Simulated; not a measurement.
# HSnMnNa, a composed functional: a self-consistent calculation at fixed positions

Program: an electronic-structure code (development build), plane waves with its own PAW datasets. The cell is a known structure type with other elements put in, at an estimated volume. It was generated, and needn't be a real material.

## Input

Lengths are in Å, energies in eV and positions fractional. Keys for the starting density, mixing and convergence are left out.

```yaml
crystal:
  lattice:
    - [2.11203037, 3.65813979, 0.0]
    - [-2.11203037, 3.65813979, 0.0]
    - [0.0, 0.0, 4.78534963]
  atoms:
    - { symbol: H, position: [0.6667, 0.6666, 0.964], spin: 0.0 }
    - { symbol: Sn, position: [0.3333, 0.3334, 0.4465], spin: 0.0 }
    - { symbol: Mn, position: [0.6667, 0.6666, 0.6164], spin: 4.5 }
    - { symbol: Na, position: [0.0, 0.0, 0.0], spin: 0.0 }
kpoints:
  mp_grid: { grid: [5, 5, 4], shift: [0, 0, 0] }
magnetization:
  spin_polarized: true
scf:
  occupations: { method: fermi_dirac }
hamiltonian:
  pseudopotentials: { kind: paw }
  xc: { exchange: pbesol, correlation: pbesol, exx: { coeff: 0.287 } }
basis:
  ecutwfc: 420
```

## Result

- Free energy: -11350.1687 eV per cell, -2837.5422 eV per atom (its zero depends on the PAW datasets)
- Energy extrapolated to zero smearing: -11350.1654 eV per cell
- Valence electrons: 39
- k-points at the start of the run: 33
- Spin: collinear
- Total spin moment of the cell: about 3.0 μB

Electrons near each atom are the smooth valence density's integral over a sphere (radii in Å: H 0.66, Sn 1.40, Mn 1.40, Na 1.40). The spheres may overlap, only waves up to 11 Å⁻¹ are summed, and the values aren't ionic charges. The spin moments are the program's own, from other spheres that don't overlap.

| Atom | Electrons | Spin moment, μB |
|---|---|---|
| H 1 | 0.66 | -0.08 |
| Sn 2 | 12.45 | -0.31 |
| Mn 3 | 14.35 | 3.10 |
| Na 4 | 8.29 | -0.01 |

Long-wave Fourier components of the smooth valence density, as its integral over the cell times exp(-iG·r), in electrons:

| h k l | d, Å | Re | Im |
|---|---|---|---|
| 0 0 1 | 4.785 | -11.3 | 5.03 |
| 0 1 0 | 3.658 | -3.75 | 2.42 |
| 1 0 0 | 3.658 | -3.74 | 2.42 |
| 1 1 0 | 3.658 | -3.74 | -2.42 |
| 0 1 1 | 2.906 | 5.45 | -1.59 |
| 0 1 -1 | 2.906 | 21.9 | 2.78 |
| 1 0 1 | 2.906 | 5.44 | -1.59 |
| 1 0 -1 | 2.906 | 21.9 | 2.77 |
| 1 1 1 | 2.906 | 21.9 | -2.77 |
| 1 1 -1 | 2.906 | 5.44 | 1.59 |
| 0 0 2 | 2.393 | 12.7 | -4.38 |
| 1 2 0 | 2.112 | 19.5 | 0.00 |
| 1 -1 0 | 2.112 | 19.5 | 0.00 |
| 2 1 0 | 2.112 | 19.5 | 0.00 |

This state isn't known to be the ground state.
